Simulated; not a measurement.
# CdTeC2S6, PBE with spin-orbit coupling: a self-consistent calculation at fixed positions

Program: an electronic-structure code (development build), plane waves with its own PAW datasets. The cell is a known structure type with other elements put in, at an estimated volume. It was generated, and needn't be a real material.

## Input

Lengths are in Å, energies in eV and positions fractional. Keys for the starting density, mixing and convergence are left out.

```yaml
crystal:
  lattice:
    - [2.989734, 5.178366, 0.0]
    - [-2.989734, 5.178366, 0.0]
    - [0.0, -3.452244, 6.526056]
  atoms:
    - { symbol: Cd, position: [0.0, 0.0, 0.0] }
    - { symbol: Te, position: [0.5, 0.5, 0.5] }
    - { symbol: C, position: [0.2435, 0.2435, 0.7305] }
    - { symbol: C, position: [0.7565, 0.7565, 0.2695] }
    - { symbol: S, position: [0.7618, 0.7662, 0.8367] }
    - { symbol: S, position: [0.3087, 0.7618, 0.8367] }
    - { symbol: S, position: [0.7662, 0.3087, 0.8367] }
    - { symbol: S, position: [0.2382, 0.2338, 0.1633] }
    - { symbol: S, position: [0.6913, 0.2382, 0.1633] }
    - { symbol: S, position: [0.2338, 0.6913, 0.1633] }
kpoints:
  mp_grid: { grid: [4, 4, 3], shift: [0.5, 0.5, 0.0] }
magnetization:
  noncollinear: true
  spin_orbit: true
scf:
  occupations: { method: gaussian, width: 0.0195 }
hamiltonian:
  pseudopotentials: { kind: paw_fr }
  xc: pbe
basis:
  ecutwfc: 420
```

## Result

- Free energy: -21128.6857 eV per cell, -2112.8686 eV per atom (its zero depends on the PAW datasets)
- Energy extrapolated to zero smearing: -21128.6843 eV per cell
- Valence electrons: 80
- k-points at the start of the run: 24
- Spin: spinor wavefunctions, with every site's spin moment under 0.01 μB

Electrons near each atom are the smooth valence density's integral over a sphere (radii in Å: Cd 1.40, Te 1.40, C 1.06, S 1.32). The spheres may overlap, only waves up to 11 Å⁻¹ are summed, and the values aren't ionic charges.

| Atom | Electrons |
|---|---|
| Cd 1 | 20.34 |
| Te 2 | 13.91 |
| C 3 | 2.85 |
| C 4 | 2.85 |
| S 5 | 5.33 |
| S 6 | 5.33 |
| S 7 | 5.33 |
| S 8 | 5.33 |
| S 9 | 5.33 |
| S 10 | 5.33 |

Long-wave Fourier components of the smooth valence density, as its integral over the cell times exp(-iG·r), in electrons:

| h k l | d, Å | Re | Im |
|---|---|---|---|
| 0 0 1 | 6.526 | 18.9 | 0.00 |
| 0 1 0 | 5.006 | 2.89 | 0.00 |
| 1 0 0 | 5.006 | 2.89 | 0.00 |
| 1 1 -1 | 5.006 | 2.87 | 0.00 |
| 0 1 -1 | 4.577 | 29.3 | 0.00 |
| 1 0 -1 | 4.577 | 29.3 | 0.00 |
| 1 1 0 | 4.577 | 29.3 | 0.00 |
| 0 1 1 | 3.557 | 23.6 | 0.00 |
| 1 0 1 | 3.557 | 23.6 | 0.00 |
| 1 1 -2 | 3.557 | 23.6 | 0.00 |
| 0 0 2 | 3.263 | 11.4 | 0.00 |
| 0 1 -2 | 3.123 | 10.5 | 0.00 |
| 1 0 -2 | 3.123 | 10.5 | 0.00 |
| 1 1 1 | 3.123 | 10.5 | 0.00 |

A later search on this cell and these settings reached a state 62 meV per atom lower, so the state above isn't the ground state.
